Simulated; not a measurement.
# Li5Sn4Na, PBE: a self-consistent calculation at fixed positions

Program: an electronic-structure code (development build), plane waves with its own PAW datasets. The cell is a crystal's, with a point defect. It was generated, and needn't be a real material.

## Input

Lengths are in Å, energies in eV and positions fractional. Keys for the starting density, mixing and convergence are left out.

```yaml
crystal:
  lattice:
    - [4.849787, -0.031543, -0.05924]
    - [-2.45221, 4.042264, -0.007203]
    - [-2.566985, 1.262484, 10.763475]
  atoms:
    - { symbol: Li, position: [0.484831, 0.514291, 0.49312] }
    - { symbol: Li, position: [0.573691, 0.401667, 0.766286] }
    - { symbol: Li, position: [0.953568, 0.072019, 0.815168] }
    - { symbol: Sn, position: [0.765688, 0.226499, 0.299747] }
    - { symbol: Sn, position: [0.676934, 0.330388, 0.025064] }
    - { symbol: Li, position: [0.856163, 0.158214, 0.568216] }
    - { symbol: Sn, position: [0.236957, 0.774535, 0.663522] }
    - { symbol: Na, position: [0.081127, 0.950985, 0.177374] }
    - { symbol: Sn, position: [0.308195, 0.673385, 0.946901] }
    - { symbol: Li, position: [0.136746, 0.856947, 0.411064] }
kpoints:
  mp_grid: { grid: [5, 5, 2], shift: [0.0, 0.0, 0.5] }
magnetization:
  spin_polarized: false
scf:
  occupations: { method: fermi_dirac }
  lower_state_search: "off"
hamiltonian:
  pseudopotentials: { kind: paw }
  xc: pbe
basis:
  ecutwfc: 420
```

## Result

- Free energy: -26608.6344 eV per cell, -2660.8634 eV per atom (its zero depends on the PAW datasets)
- Energy extrapolated to zero smearing: -26608.5875 eV per cell
- Valence electrons: 80
- k-points at the start of the run: 25
- Spin: not polarised

Electrons near each atom are the smooth valence density's integral over a sphere (radii in Å: Li 1.40, Sn 1.40, Na 1.40). The spheres may overlap, only waves up to 11 Å⁻¹ are summed, and the values aren't ionic charges.

| Atom | Electrons |
|---|---|
| Li 1 | 2.48 |
| Li 2 | 2.69 |
| Li 3 | 2.60 |
| Sn 4 | 12.24 |
| Sn 5 | 12.34 |
| Li 6 | 2.69 |
| Sn 7 | 12.30 |
| Na 8 | 8.39 |
| Sn 9 | 12.29 |
| Li 10 | 2.72 |

Long-wave Fourier components of the smooth valence density, as the integral over the cell of the density times exp(-iG·r), in electrons:

| h k l | d, Å | Re | Im |
|---|---|---|---|
| 0 0 1 | 10.742 | 12.1 | -1.86 |
| 0 0 2 | 5.371 | 1.29 | -3.38 |
| 1 -1 -1 | 4.150 | 3.58 | -0.39 |
| 1 0 0 | 4.080 | 0.90 | -2.61 |
| 1 -1 0 | 4.033 | -23.4 | -6.13 |
| 1 0 -1 | 4.029 | -21.7 | 7.58 |
| 0 1 0 | 4.004 | 1.07 | 0.26 |
| 0 1 1 | 3.889 | -22.9 | -8.97 |
| 1 -1 -2 | 3.728 | 9.87 | 3.73 |
| 1 0 1 | 3.630 | 10.2 | -5.49 |
| 0 1 -1 | 3.628 | 9.02 | 5.24 |
| 0 0 3 | 3.581 | 18.8 | 8.31 |
| 1 0 -2 | 3.526 | -5.03 | 3.65 |
| 1 -1 1 | 3.487 | -7.11 | -5.43 |

This state isn't known to be the ground state.
